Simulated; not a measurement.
# F6I2Ga4, PBE: a self-consistent calculation at fixed positions

Program: an electronic-structure code (development build), plane waves with its own PAW datasets. The cell is a known structure type with other elements put in, then strained and with its atoms displaced. It was generated, and needn't be a real material.

## Input

Lengths are in Å, energies in eV and positions fractional. Keys for the starting density, mixing and convergence are left out.

```yaml
crystal:
  lattice:
    - [-0.106066, 3.91272, -0.017407]
    - [6.313641, -2.120179, -0.11289]
    - [0.168224, 0.037195, -8.723146]
  atoms:
    - { symbol: F, position: [0.202201, 0.418745, 0.461717] }
    - { symbol: F, position: [0.789552, 0.588376, 0.965371] }
    - { symbol: F, position: [0.206777, 0.416333, 0.034856] }
    - { symbol: F, position: [0.798953, 0.580506, 0.539997] }
    - { symbol: I, position: [0.024534, 0.050096, 0.760741] }
    - { symbol: I, position: [0.979595, 0.964771, 0.23905] }
    - { symbol: F, position: [0.278971, 0.581557, 0.739015] }
    - { symbol: F, position: [0.716832, 0.427992, 0.244112] }
    - { symbol: Ga, position: [0.337707, 0.719274, 0.555141] }
    - { symbol: Ga, position: [0.644635, 0.275733, 0.070793] }
    - { symbol: Ga, position: [0.347842, 0.709939, 0.943616] }
    - { symbol: Ga, position: [0.63969, 0.278669, 0.441529] }
kpoints:
  mp_grid: { grid: [5, 3, 2], shift: [0.5, 0.0, 0.0] }
magnetization:
  spin_polarized: false
scf:
  occupations: { method: fermi_dirac }
  lower_state_search: "off"
hamiltonian:
  pseudopotentials: { kind: paw }
  xc: pbe
basis:
  ecutwfc: 420
```

## Result

- Free energy: -35008.4895 eV per cell, -2917.3741 eV per atom (its zero depends on the PAW datasets)
- Energy extrapolated to zero smearing: -35008.3905 eV per cell
- Valence electrons: 128
- k-points at the start of the run: 16
- Spin: not polarised

Electrons near each atom are the smooth valence density's integral over a sphere (radii in Å: F 0.96, I 1.40, Ga 1.40). The spheres may overlap, only waves up to 11 Å⁻¹ are summed, and the values aren't ionic charges.

| Atom | Electrons |
|---|---|
| F 1 | 6.72 |
| F 2 | 6.73 |
| F 3 | 6.73 |
| F 4 | 6.72 |
| I 5 | 15.01 |
| I 6 | 15.04 |
| F 7 | 6.77 |
| F 8 | 6.77 |
| Ga 9 | 12.28 |
| Ga 10 | 12.16 |
| Ga 11 | 12.02 |
| Ga 12 | 11.96 |

Long-wave Fourier components of the smooth valence density, as its integral over the cell times exp(-iG·r), in electrons:

| h k l | d, Å | Re | Im |
|---|---|---|---|
| 0 0 1 | 8.718 | 1.59 | -1.17 |
| 0 1 0 | 6.250 | -15.1 | -1.09 |
| 0 1 1 | 5.176 | -15.8 | -0.43 |
| 0 1 -1 | 4.988 | 19.2 | 0.33 |
| 0 0 2 | 4.359 | 14.7 | -2.47 |
| 1 -1 0 | 3.788 | -0.94 | 0.11 |
| 1 0 0 | 3.675 | 4.24 | -1.39 |
| 0 1 2 | 3.643 | -35.5 | 3.08 |
| 0 1 -2 | 3.512 | -34.9 | 1.31 |
| 1 -1 -1 | 3.477 | 22.3 | 0.82 |
| 1 -1 1 | 3.472 | -16.0 | 0.75 |
| 1 0 1 | 3.412 | 21.6 | 2.16 |
| 1 0 -1 | 3.361 | -19.4 | -0.29 |
| 0 2 0 | 3.125 | 1.64 | -3.94 |

This state isn't known to be the ground state.
